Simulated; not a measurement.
# Ce4Rh4Sb4, PBE: a self-consistent calculation at fixed positions

Program: an electronic-structure code (development build), plane waves with its own PAW datasets. The cell is strained, with displaced atoms. It was generated, and needn't be a real material.

## Input

Lengths are in Å, energies in eV and positions fractional. Keys for the starting density, mixing and convergence are left out.

```yaml
crystal:
  lattice:
    - [7.578335, -0.02142, -0.021991]
    - [-0.013348, 4.715905, -0.011568]
    - [-0.023339, -0.019703, 8.061056]
  atoms:
    - { symbol: Ce, position: [0.014521, 0.242867, 0.704831] }
    - { symbol: Ce, position: [0.491833, 0.757876, 0.196947] }
    - { symbol: Ce, position: [0.498729, 0.244245, 0.791399] }
    - { symbol: Ce, position: [0.992793, 0.754466, 0.298917] }
    - { symbol: Rh, position: [0.2965, 0.247375, 0.417517] }
    - { symbol: Rh, position: [0.199229, 0.761193, 0.913655] }
    - { symbol: Rh, position: [0.799329, 0.247799, 0.082144] }
    - { symbol: Rh, position: [0.707389, 0.750165, 0.585149] }
    - { symbol: Sb, position: [0.181392, 0.252612, 0.088647] }
    - { symbol: Sb, position: [0.323639, 0.745043, 0.588645] }
    - { symbol: Sb, position: [0.701421, 0.257723, 0.406051] }
    - { symbol: Sb, position: [0.810813, 0.755002, 0.898748] }
kpoints:
  mp_grid: { grid: [3, 4, 3], shift: [0.5, 0.5, 0.5] }
magnetization:
  spin_polarized: false
scf:
  occupations: { method: fermi_dirac }
  lower_state_search: "off"
hamiltonian:
  pseudopotentials: { kind: paw }
  xc: pbe
basis:
  ecutwfc: 420
```

## Result

- Free energy: -77863.1114 eV per cell, -6488.5926 eV per atom (its zero depends on the PAW datasets)
- Energy extrapolated to zero smearing: -77862.7311 eV per cell
- Valence electrons: 176
- k-points at the start of the run: 18
- Spin: not polarised

Electrons near each atom are the smooth valence density's integral over a sphere (radii in Å: Ce 1.40, Rh 1.40, Sb 1.40). The spheres may overlap, only waves up to 11 Å⁻¹ are summed, and the values aren't ionic charges.

| Atom | Electrons |
|---|---|
| Ce 1 | 9.29 |
| Ce 2 | 9.26 |
| Ce 3 | 9.29 |
| Ce 4 | 9.28 |
| Rh 5 | 16.18 |
| Rh 6 | 16.20 |
| Rh 7 | 16.18 |
| Rh 8 | 16.22 |
| Sb 9 | 13.23 |
| Sb 10 | 13.25 |
| Sb 11 | 13.22 |
| Sb 12 | 13.24 |

Long-wave Fourier components of the smooth valence density, as its integral over the cell times exp(-iG·r), in electrons:

| h k l | d, Å | Re | Im |
|---|---|---|---|
| 0 0 1 | 8.061 | -0.39 | 1.41 |
| 1 0 0 | 7.578 | 1.61 | 0.16 |
| 1 0 -1 | 5.537 | 20.5 | 0.22 |
| 1 0 1 | 5.505 | 21.2 | -1.27 |
| 0 1 0 | 4.716 | 1.93 | -0.05 |
| 0 1 -1 | 4.079 | 26.3 | -1.20 |
| 0 1 1 | 4.062 | -23.0 | 0.28 |
| 0 0 2 | 4.030 | 20.3 | 0.49 |
| 1 -1 0 | 4.014 | 1.35 | 0.98 |
| 1 1 0 | 3.994 | -0.25 | -2.29 |
| 2 0 0 | 3.789 | -46.1 | 2.20 |
| 1 -1 1 | 3.595 | -9.05 | 2.45 |
| 1 -1 -1 | 3.592 | -10.5 | -2.15 |
| 1 1 -1 | 3.589 | 10.4 | 1.56 |

This state isn't known to be the ground state.
